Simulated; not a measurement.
# F4Cu2, HSE06: a self-consistent calculation at fixed positions

Program: an electronic-structure code (development build), plane waves with its own PAW datasets. The cell is a known structure type with other elements put in, at an estimated volume. It was generated, and needn't be a real material.

## Input

Lengths are in Å, energies in eV and positions fractional. Keys for the starting density, mixing and convergence are left out.

```yaml
crystal:
  lattice:
    - [4.717366, 0.0, 0.0]
    - [0.0, 4.717366, 0.0]
    - [0.0, 0.0, 3.128475]
  atoms:
    - { symbol: F, position: [0.30369, 0.30369, 0.0], spin: 0.0 }
    - { symbol: F, position: [0.19631, 0.80369, 0.5], spin: 0.0 }
    - { symbol: F, position: [0.69631, 0.69631, 0.0], spin: 0.0 }
    - { symbol: F, position: [0.80369, 0.19631, 0.5], spin: 0.0 }
    - { symbol: Cu, position: [0.0, 0.0, 0.0], spin: 1.0 }
    - { symbol: Cu, position: [0.5, 0.5, 0.5], spin: -1.0 }
kpoints:
  mp_grid: { grid: [4, 4, 6], shift: [0, 0, 0] }
magnetization:
  spin_polarized: true
scf:
  occupations: { method: cold, width: 0.0573 }
hamiltonian:
  pseudopotentials: { kind: paw }
  xc: hse06
basis:
  ecutwfc: 420
```

## Result

- Free energy: -16479.9762 eV per cell, -2746.6627 eV per atom (its zero depends on the PAW datasets)
- Energy extrapolated to zero smearing: -16479.9762 eV per cell
- Valence electrons: 66
- k-points at the start of the run: 28
- Spin: collinear
- Total spin moment of the cell: about 0.0 μB

Electrons near each atom are the smooth valence density's integral over a sphere (radii in Å: F 0.96, Cu 1.40). The spheres may overlap, only waves up to 11 Å⁻¹ are summed, and the values aren't ionic charges. The spin moments are the program's own, from other spheres that don't overlap.

| Atom | Electrons | Spin moment, μB |
|---|---|---|
| F 1 | 6.78 | 0.02 |
| F 2 | 6.78 | -0.02 |
| F 3 | 6.78 | 0.02 |
| F 4 | 6.78 | -0.02 |
| Cu 5 | 18.54 | 0.86 |
| Cu 6 | 18.54 | -0.86 |

Long-wave Fourier components of the smooth valence density, as its integral over the cell times exp(-iG·r), in electrons:

| h k l | d, Å | Re | Im |
|---|---|---|---|
| 1 1 0 | 3.336 | 32.4 | 0.00 |
| 1 -1 0 | 3.336 | 32.4 | 0.00 |
| 0 1 1 | 2.607 | 20.2 | 0.00 |
| 0 1 -1 | 2.607 | 20.2 | 0.00 |
| 1 0 1 | 2.607 | 20.2 | 0.00 |
| 1 0 -1 | 2.607 | 20.2 | 0.00 |
| 0 2 0 | 2.359 | 10.9 | 0.00 |
| 2 0 0 | 2.359 | 10.9 | 0.00 |
| 1 1 1 | 2.282 | -16.2 | 0.00 |
| 1 1 -1 | 2.282 | -16.2 | 0.00 |
| 1 -1 1 | 2.282 | 16.2 | 0.00 |
| 1 -1 -1 | 2.282 | 16.2 | 0.00 |
| 1 2 0 | 2.110 | 10.1 | 0.00 |
| 1 -2 0 | 2.110 | -10.1 | 0.00 |

This state isn't known to be the ground state.
